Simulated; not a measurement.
# B2Lu, a composed functional: a self-consistent calculation at fixed positions

Program: an electronic-structure code (development build), plane waves with its own PAW datasets. The cell matches entry 1510749 of the Crystallography Open Database, at 1.010 times its volume per atom.

## Input

Lengths are in Å, energies in eV and positions fractional. Keys for the starting density, mixing and convergence are left out.

```yaml
crystal:
  lattice:
    - [3.255542, 0.0, 0.0]
    - [-1.627771, 2.819382, 0.0]
    - [0.0, 0.0, 3.719057]
  atoms:
    - { symbol: B, position: [0.3333, 0.6667, 0.5] }
    - { symbol: B, position: [0.6666, 0.3333, 0.5] }
    - { symbol: Lu, position: [0.0, 0.0, 0.0] }
kpoints:
  mp_grid: { grid: [6, 6, 5], shift: [0.0, 0.0, 0.0] }
magnetization:
  spin_polarized: false
scf:
  occupations: { method: fermi_dirac }
  lower_state_search: "off"
hamiltonian:
  pseudopotentials: { kind: paw }
  xc:
    exchange: { pbe: { weight: 1.0, kappa: 0.749, mu: 0.2351 } }
    correlation: lda
basis:
  ecutwfc: 420
```

## Result

- Free energy: -15156.5198 eV per cell, -5052.1733 eV per atom (its zero depends on the PAW datasets)
- Energy extrapolated to zero smearing: -15156.4997 eV per cell
- Valence electrons: 31
- k-points at the start of the run: 39
- Spin: not polarised

Electrons near each atom are the smooth valence density's integral over a sphere (radii in Å: B 1.15, Lu 1.40). The spheres may overlap, only waves up to 11 Å⁻¹ are summed, and the values aren't ionic charges.

| Atom | Electrons |
|---|---|
| B 1 | 3.06 |
| B 2 | 3.06 |
| Lu 3 | 23.19 |

Long-wave Fourier components of the smooth valence density, as its integral over the cell times exp(-iG·r), in electrons:

| h k l | d, Å | Re | Im |
|---|---|---|---|
| 0 0 1 | 3.719 | 15.5 | 0.00 |
| 1 0 0 | 2.819 | 15.2 | 0.00 |
| 1 -1 0 | 2.819 | 15.2 | 0.00 |
| 0 1 0 | 2.819 | 15.2 | 0.00 |
| 1 0 1 | 2.247 | 14.8 | 0.00 |
| 1 0 -1 | 2.247 | 14.8 | 0.00 |
| 1 -1 1 | 2.247 | 14.8 | 0.00 |
| 1 -1 -1 | 2.247 | 14.8 | 0.00 |
| 0 1 1 | 2.247 | 14.8 | 0.00 |
| 0 1 -1 | 2.247 | 14.8 | 0.00 |
| 0 0 2 | 1.859 | 12.2 | 0.00 |
| 2 -1 0 | 1.628 | 9.95 | 0.00 |
| 1 1 0 | 1.628 | 9.95 | 0.00 |
| 1 -2 0 | 1.628 | 9.95 | 0.00 |

This state isn't known to be the ground state.
